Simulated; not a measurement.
# Ag2S4Fe2, HSE06: a self-consistent calculation at fixed positions

Program: an electronic-structure code (development build), plane waves with its own PAW datasets. The cell is strained, with displaced atoms. It was generated, and needn't be a real material.

## Input

Lengths are in Å, energies in eV and positions fractional. Keys for the starting density, mixing and convergence are left out.

```yaml
crystal:
  lattice:
    - [-0.025851, 5.700744, 0.003649]
    - [5.662626, -0.025851, 0.031609]
    - [2.789627, 2.834126, -5.178914]
  atoms:
    - { symbol: Ag, position: [0.977243, 0.970131, 0.04724] }
    - { symbol: Ag, position: [0.742406, 0.24617, 0.49318] }
    - { symbol: S, position: [0.354906, 0.408756, 0.76251] }
    - { symbol: S, position: [0.580123, 0.136188, 0.272481] }
    - { symbol: S, position: [0.872753, 0.808723, 0.766963] }
    - { symbol: S, position: [0.148993, 0.61505, 0.258692] }
    - { symbol: Fe, position: [0.525044, 0.524877, 0.976431] }
    - { symbol: Fe, position: [0.281045, 0.754461, 0.493028] }
kpoints:
  mp_grid: { grid: [2, 2, 2], shift: [0, 0, 0] }
magnetization:
  spin_polarized: false
scf:
  occupations: { method: fermi_dirac }
hamiltonian:
  pseudopotentials: { kind: paw }
  xc: hse06
basis:
  ecutwfc: 420
```

## Result

The hybrid ran on the mesh above. Its free energy and density were then corrected to a 4×4×4 mesh, by adding the change that a PBE run showed between the two meshes.

- Free energy: -27753.5988 eV per cell, -3469.1998 eV per atom (its zero depends on the PAW datasets)
- Valence electrons: 94
- k-points at the start of the run: 8
- Spin: not polarised

Electrons near each atom are the smooth valence density's integral over a sphere (radii in Å: Ag 1.40, S 1.32, Fe 1.40). The spheres may overlap, only waves up to 11 Å⁻¹ are summed, and the values aren't ionic charges.

| Atom | Electrons |
|---|---|
| Ag 1 | 18.07 |
| Ag 2 | 18.15 |
| S 3 | 5.39 |
| S 4 | 5.52 |
| S 5 | 5.48 |
| S 6 | 5.39 |
| Fe 7 | 15.80 |
| Fe 8 | 15.70 |

Long-wave Fourier components of the smooth valence density, as its integral over the cell times exp(-iG·r), in electrons:

| h k l | d, Å | Re | Im |
|---|---|---|---|
| 0 0 1 | 5.196 | -0.90 | -4.05 |
| 1 0 0 | 5.001 | -2.01 | 5.19 |
| 0 1 0 | 4.995 | 0.33 | 4.18 |
| 1 0 1 | 4.995 | 5.08 | -3.18 |
| 0 1 1 | 4.949 | -1.11 | -0.52 |
| 1 -1 0 | 4.036 | -0.11 | 0.41 |
| 1 1 1 | 3.999 | 0.30 | -1.94 |
| 1 -1 1 | 3.198 | 49.7 | 7.63 |
| 1 1 0 | 3.183 | 46.8 | 10.2 |
| 1 -1 -1 | 3.177 | 50.2 | -11.8 |
| 1 1 2 | 3.156 | 47.9 | -14.3 |
| 0 1 -1 | 2.970 | 0.95 | 11.9 |
| 1 0 -1 | 2.962 | 4.27 | 6.25 |
| 1 0 2 | 2.959 | -2.52 | -5.08 |

This state isn't known to be the ground state.
